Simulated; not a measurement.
# F3La, r2SCAN: a self-consistent calculation at fixed positions

Program: an electronic-structure code (development build), plane waves with its own PAW datasets. The cell is disordered. It was generated, and needn't be a real material.

## Input

Lengths are in Å, energies in eV and positions fractional. Keys for the starting density, mixing and convergence are left out.

```yaml
crystal:
  lattice:
    - [3.383773, -0.206274, 0.249833]
    - [0.154079, 3.572914, -0.741974]
    - [0.717376, 0.194473, 3.953638]
  atoms:
    - { symbol: F, position: [0.327202, 0.407706, 0.737536] }
    - { symbol: F, position: [0.000304, 0.125497, 0.874232] }
    - { symbol: La, position: [0.380869, 0.898831, 0.252887] }
    - { symbol: F, position: [0.984887, 0.692162, 0.791878] }
kpoints:
  mp_grid: { grid: [6, 5, 5], shift: [0.0, 0.0, 0.0] }
magnetization:
  spin_polarized: false
scf:
  occupations: { method: fermi_dirac }
  lower_state_search: "off"
hamiltonian:
  pseudopotentials: { kind: paw }
  xc: r2scan
basis:
  ecutwfc: 500
```

## Result

- Free energy: -8685.6651 eV per cell, -2171.4163 eV per atom (its zero depends on the PAW datasets)
- Energy extrapolated to zero smearing: -8685.6109 eV per cell
- Valence electrons: 32
- k-points at the start of the run: 76
- Spin: not polarised

Electrons near each atom are the smooth valence density's integral over a sphere (radii in Å: F 0.96, La 1.40). The spheres may overlap, only waves up to 11 Å⁻¹ are summed, and the values aren't ionic charges.

| Atom | Electrons |
|---|---|
| F 1 | 6.97 |
| F 2 | 6.98 |
| La 3 | 8.28 |
| F 4 | 6.99 |

Long-wave Fourier components of the smooth valence density, as its integral over the cell times exp(-iG·r), in electrons:

| h k l | d, Å | Re | Im |
|---|---|---|---|
| 0 0 1 | 3.859 | 5.24 | 10.5 |
| 0 1 0 | 3.614 | 1.37 | 1.22 |
| 1 0 0 | 3.294 | 5.24 | -7.53 |
| 1 0 1 | 2.877 | 7.03 | 9.69 |
| 0 1 -1 | 2.846 | -0.50 | 5.45 |
| 0 1 1 | 2.470 | 4.62 | -6.62 |
| 1 1 0 | 2.439 | 0.45 | 3.07 |
| 1 -1 0 | 2.430 | 3.75 | 0.66 |
| 1 -1 1 | 2.372 | 1.30 | 8.74 |
| 1 0 -1 | 2.248 | 2.55 | -6.37 |
| 1 1 1 | 2.147 | -5.92 | -1.19 |
| 1 1 -1 | 1.986 | 8.28 | -1.62 |
| 0 0 2 | 1.930 | -8.31 | 5.17 |
| 1 0 2 | 1.877 | -1.36 | 9.40 |

This state isn't known to be the ground state.
